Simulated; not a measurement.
# Ru3B2Th, PBE: a self-consistent calculation at fixed positions

Program: an electronic-structure code (development build), plane waves with its own PAW datasets. The cell is disordered. It was generated, and needn't be a real material.

## Input

Lengths are in Å, energies in eV and positions fractional. Keys for the starting density, mixing and convergence are left out.

```yaml
crystal:
  lattice:
    - [3.464379, 0.348067, 0.22096]
    - [0.180812, 5.071877, 0.288065]
    - [0.020633, 0.702524, 4.945626]
  atoms:
    - { symbol: Ru, position: [0.101, 0.113535, 0.881329] }
    - { symbol: Ru, position: [0.646052, 0.766785, 0.791383] }
    - { symbol: Ru, position: [0.151891, 0.941827, 0.44937] }
    - { symbol: B, position: [0.564015, 0.359326, 0.786544] }
    - { symbol: B, position: [0.582653, 0.098359, 0.144715] }
    - { symbol: Th, position: [0.10868, 0.491806, 0.220958] }
kpoints:
  mp_grid: { grid: [5, 4, 4], shift: [0.5, 0.5, 0.5] }
magnetization:
  spin_polarized: false
scf:
  occupations: { method: fermi_dirac }
  lower_state_search: "off"
hamiltonian:
  pseudopotentials: { kind: paw }
  xc: pbe
basis:
  ecutwfc: 420
```

## Result

- Free energy: -31180.0077 eV per cell, -5196.6679 eV per atom (its zero depends on the PAW datasets)
- Energy extrapolated to zero smearing: -31179.9358 eV per cell
- Valence electrons: 66
- k-points at the start of the run: 40
- Spin: not polarised

Electrons near each atom are the smooth valence density's integral over a sphere (radii in Å: Ru 1.40, B 1.15, Th 1.40). The spheres may overlap, only waves up to 11 Å⁻¹ are summed, and the values aren't ionic charges.

| Atom | Electrons |
|---|---|
| Ru 1 | 15.83 |
| Ru 2 | 15.55 |
| Ru 3 | 15.56 |
| B 4 | 2.95 |
| B 5 | 3.04 |
| Th 6 | 8.85 |

Long-wave Fourier components of the smooth valence density, as its integral over the cell times exp(-iG·r), in electrons:

| h k l | d, Å | Re | Im |
|---|---|---|---|
| 0 1 0 | 4.945 | 16.3 | 5.71 |
| 0 0 1 | 4.890 | 3.84 | 10.3 |
| 0 1 1 | 3.858 | -8.52 | -0.57 |
| 1 0 0 | 3.450 | 9.29 | -8.40 |
| 0 1 -1 | 3.190 | 0.48 | -12.1 |
| 1 1 0 | 3.012 | -0.64 | -15.8 |
| 1 0 1 | 2.895 | -9.56 | 0.11 |
| 1 1 1 | 2.774 | 2.99 | -6.10 |
| 1 0 -1 | 2.748 | 6.03 | 9.59 |
| 1 -1 0 | 2.676 | 14.1 | -0.90 |
| 0 2 0 | 2.472 | 1.60 | -0.69 |
| 0 0 2 | 2.445 | -2.99 | 14.9 |
| 1 -1 -1 | 2.408 | 10.1 | -3.58 |
| 1 1 -1 | 2.397 | -15.7 | 2.59 |

This state isn't known to be the ground state.
